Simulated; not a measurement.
# Tb2Ag2, PBE +U: a self-consistent calculation at fixed positions

Program: an electronic-structure code (development build), plane waves with its own PAW datasets. The cell matches entry 1509555 of the Crystallography Open Database, at 1.031 times its volume per atom.

## Input

Lengths are in Å, energies in eV and positions fractional. Keys for the starting density, mixing and convergence are left out.

```yaml
crystal:
  lattice:
    - [3.64889623, 0.0, 3.66303924]
    - [0.0, 3.64889623, 0.0]
    - [3.64889623, 0.0, -3.66303924]
  atoms:
    - { symbol: Tb, position: [0.0, 0.5, 0.5], spin: 6.0 }
    - { symbol: Tb, position: [0.5, 0.5, 0.0], spin: -6.0 }
    - { symbol: Ag, position: [0.0, 0.0, 0.0] }
    - { symbol: Ag, position: [0.5, 0.0, 0.5] }
kpoints:
  mp_grid: { grid: [4, 5, 4], shift: [0.5, 0.0, 0.5] }
magnetization:
  spin_polarized: true
scf:
  occupations: { method: cold, width: 0.0768 }
hamiltonian:
  pseudopotentials: { kind: paw }
  xc: pbe
  hubbard:
    projectors: all-electron-ortho-atomic
    sites: [{ species: Tb, l: f, u_eff: 3.13 }]
basis:
  ecutwfc: 420
```

## Result

- Free energy: -35069.2685 eV per cell, -8767.3171 eV per atom (its zero depends on the PAW datasets)
- Energy extrapolated to zero smearing: -35069.2671 eV per cell
- Valence electrons: 76
- k-points at the start of the run: 40 (the crystal's symmetry wasn't imposed)
- Spin: collinear
- Total spin moment of the cell: about 0.0 μB

Electrons near each atom are the smooth valence density's integral over a sphere (radii in Å: Tb 1.40, Ag 1.40). The spheres may overlap, only waves up to 11 Å⁻¹ are summed, and the values aren't ionic charges. The spin moments are the program's own, from other spheres that don't overlap.

| Atom | Electrons | Spin moment, μB |
|---|---|---|
| Tb 1 | 16.64 | 6.13 |
| Tb 2 | 16.64 | -6.13 |
| Ag 3 | 18.13 | 0.00 |
| Ag 4 | 18.13 | 0.00 |

Long-wave Fourier components of the smooth valence density, as the integral over the cell of the density times exp(-iG·r), in electrons:

| h k l | d, Å | Re | Im |
|---|---|---|---|
| 1 0 -1 | 3.663 | 2.43 | 0.00 |
| 1 0 1 | 3.649 | 2.43 | 0.00 |
| 0 1 0 | 3.649 | 2.47 | 0.00 |
| 0 0 2 | 2.585 | 42.4 | 0.00 |
| 1 1 -1 | 2.585 | 42.4 | 0.00 |
| 1 -1 -1 | 2.585 | 42.4 | 0.00 |
| 2 0 0 | 2.585 | 42.4 | 0.00 |
| 1 1 1 | 2.580 | 42.3 | 0.00 |
| 1 -1 1 | 2.580 | 42.3 | 0.00 |
| 0 1 2 | 2.109 | 1.30 | 0.00 |
| 0 1 -2 | 2.109 | 1.27 | 0.00 |
| 2 1 0 | 2.109 | 1.31 | 0.00 |
| 2 -1 0 | 2.109 | 1.31 | 0.00 |
| 2 0 -2 | 1.831 | 28.0 | 0.00 |

This state isn't known to be the ground state. An open f shell has many self-consistent states, and a run often ends in a higher one.
